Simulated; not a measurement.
# La4Se8V4O4, r2SCAN: a self-consistent calculation at fixed positions

Program: an electronic-structure code (development build), plane waves with its own PAW datasets. The cell is strained, with displaced atoms. It was generated, and needn't be a real material.

## Input

Lengths are in Å, energies in eV and positions fractional. Keys for the starting density, mixing and convergence are left out.

```yaml
crystal:
  lattice:
    - [-0.053593, 7.924472, -0.007897]
    - [6.063955, -2.021502, 0.042183]
    - [-0.055554, 3.970614, -8.625448]
  atoms:
    - { symbol: La, position: [0.209403, 0.448821, 0.80341] }
    - { symbol: La, position: [0.695005, 0.495965, 0.811754] }
    - { symbol: La, position: [0.299666, 0.514896, 0.189815] }
    - { symbol: La, position: [0.773396, 0.538539, 0.21223] }
    - { symbol: Se, position: [0.06331, 0.910376, 0.817056] }
    - { symbol: Se, position: [0.607596, 0.916557, 0.775762] }
    - { symbol: Se, position: [0.410149, 0.07038, 0.211589] }
    - { symbol: Se, position: [0.920138, 0.092961, 0.204205] }
    - { symbol: Se, position: [0.028747, 0.291295, 0.527844] }
    - { symbol: Se, position: [0.557835, 0.286612, 0.525963] }
    - { symbol: Se, position: [0.440286, 0.717179, 0.478565] }
    - { symbol: Se, position: [0.948255, 0.691652, 0.459308] }
    - { symbol: V, position: [0.246975, 0.021763, 0.997849], spin: 2.0 }
    - { symbol: V, position: [0.736999, 0.002805, 0.007194], spin: 2.0 }
    - { symbol: V, position: [0.264865, 0.982723, 0.49683], spin: 2.0 }
    - { symbol: V, position: [0.742986, 0.992995, 0.508795], spin: 2.0 }
    - { symbol: O, position: [0.348197, 0.315644, 0.951727] }
    - { symbol: O, position: [0.861255, 0.328524, 0.948005] }
    - { symbol: O, position: [0.121992, 0.692597, 0.059295] }
    - { symbol: O, position: [0.626021, 0.680769, 0.068859] }
kpoints:
  mp_grid: { grid: [3, 3, 2], shift: [0.5, 0.0, 0.0] }
magnetization:
  spin_polarized: true
scf:
  occupations: { method: fermi_dirac }
hamiltonian:
  pseudopotentials: { kind: paw }
  xc: r2scan
basis:
  ecutwfc: 500
```

## Result

- Free energy: -82857.8701 eV per cell, -4142.8935 eV per atom (its zero depends on the PAW datasets)
- Energy extrapolated to zero smearing: -82857.7797 eV per cell
- Valence electrons: 248
- k-points at the start of the run: 10
- Spin: collinear

Electrons near each atom are the smooth valence density's integral over a sphere (radii in Å: La 1.40, Se 1.40, V 1.40, O 0.95). The spheres may overlap, only waves up to 11 Å⁻¹ are summed, and the values aren't ionic charges. The spin moments are the program's own, from other spheres that don't overlap.

| Atom | Electrons | Spin moment, μB |
|---|---|---|
| La 1 | 8.08 | 0.01 |
| La 2 | 8.10 | 0.02 |
| La 3 | 8.17 | 0.01 |
| La 4 | 8.10 | 0.01 |
| Se 5 | 15.14 | -0.05 |
| Se 6 | 15.20 | -0.03 |
| Se 7 | 15.15 | -0.05 |
| Se 8 | 15.12 | -0.04 |
| Se 9 | 15.06 | -0.08 |
| Se 10 | 15.12 | -0.06 |
| Se 11 | 15.17 | -0.06 |
| Se 12 | 15.08 | -0.09 |
| V 13 | 12.35 | 1.40 |
| V 14 | 12.07 | 1.59 |
| V 15 | 11.89 | 2.01 |
| V 16 | 12.05 | 1.73 |
| O 17 | 5.80 | 0.00 |
| O 18 | 5.66 | -0.01 |
| O 19 | 5.64 | -0.01 |
| O 20 | 5.74 | 0.00 |

Long-wave Fourier components of the smooth valence density, as its integral over the cell times exp(-iG·r), in electrons:

| h k l | d, Å | Re | Im |
|---|---|---|---|
| 0 0 1 | 8.621 | -9.01 | -2.50 |
| 1 0 0 | 6.881 | -0.31 | 4.58 |
| 1 0 1 | 6.875 | 0.58 | -3.24 |
| 0 1 0 | 6.050 | 38.7 | 0.61 |
| 1 -1 1 | 5.418 | 7.94 | 1.36 |
| 1 -1 0 | 5.391 | -0.15 | 2.07 |
| 0 1 -1 | 4.976 | 14.5 | -2.76 |
| 0 1 1 | 4.929 | 4.00 | -1.95 |
| 1 0 -1 | 4.565 | 7.44 | -3.33 |
| 1 0 2 | 4.559 | 3.60 | 4.54 |
| 0 0 2 | 4.311 | 41.7 | 0.24 |
| 1 -1 2 | 4.061 | 3.07 | 0.48 |
| 1 -1 -1 | 4.027 | 16.2 | -4.93 |
| 1 1 0 | 4.001 | -3.36 | -1.46 |

This state isn't known to be the ground state.
